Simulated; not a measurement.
# Mg2V4, PBE: a self-consistent calculation at fixed positions

Program: an electronic-structure code (development build), plane waves with its own PAW datasets. The cell is a known structure type with other elements put in, at an estimated volume. It was generated, and needn't be a real material.

## Input

Lengths are in Å, energies in eV and positions fractional. Keys for the starting density, mixing and convergence are left out.

```yaml
crystal:
  lattice:
    - [0.0, 3.547617, 3.547617]
    - [3.547617, 0.0, 3.547617]
    - [3.547617, 3.547617, 0.0]
  atoms:
    - { symbol: Mg, position: [0.0, 0.0, 0.0] }
    - { symbol: Mg, position: [0.25, 0.25, 0.25] }
    - { symbol: V, position: [0.625, 0.625, 0.625] }
    - { symbol: V, position: [0.125, 0.625, 0.625] }
    - { symbol: V, position: [0.625, 0.625, 0.125] }
    - { symbol: V, position: [0.625, 0.125, 0.625] }
kpoints:
  mp_grid: { grid: [5, 5, 5], shift: [0.0, 0.0, 0.0] }
magnetization:
  spin_polarized: false
scf:
  occupations: { method: fermi_dirac }
  lower_state_search: "off"
hamiltonian:
  pseudopotentials: { kind: paw }
  xc: pbe
basis:
  ecutwfc: 420
```

## Result

- Free energy: -15495.1479 eV per cell, -2582.5247 eV per atom (its zero depends on the PAW datasets)
- Energy extrapolated to zero smearing: -15495.0348 eV per cell
- Valence electrons: 72
- k-points at the start of the run: 10
- Spin: not polarised

Electrons near each atom are the smooth valence density's integral over a sphere (radii in Å: Mg 1.40, V 1.40). The spheres may overlap, only waves up to 11 Å⁻¹ are summed, and the values aren't ionic charges.

| Atom | Electrons |
|---|---|
| Mg 1 | 9.24 |
| Mg 2 | 9.24 |
| V 3 | 12.53 |
| V 4 | 12.53 |
| V 5 | 12.53 |
| V 6 | 12.53 |

Long-wave Fourier components of the smooth valence density, as its integral over the cell times exp(-iG·r), in electrons:

| h k l | d, Å | Re | Im |
|---|---|---|---|
| 0 0 1 | 4.096 | -6.17 | 6.17 |
| 0 1 0 | 4.096 | -6.17 | 6.17 |
| 1 0 0 | 4.096 | -6.17 | 6.17 |
| 1 1 1 | 4.096 | -6.17 | -6.17 |
| 1 1 2 | 2.509 | 13.2 | 0.00 |
| 1 -1 0 | 2.509 | 13.2 | 0.00 |
| 0 1 -1 | 2.509 | 13.2 | 0.00 |
| 1 0 -1 | 2.509 | 13.2 | 0.00 |
| 1 2 1 | 2.509 | 13.2 | 0.00 |
| 2 1 1 | 2.509 | 13.2 | 0.00 |
| 0 1 2 | 2.139 | 14.6 | 14.6 |
| 0 2 1 | 2.139 | 14.6 | 14.6 |
| 1 0 2 | 2.139 | 14.6 | 14.6 |
| 1 2 2 | 2.139 | 14.6 | -14.6 |

This state isn't known to be the ground state.
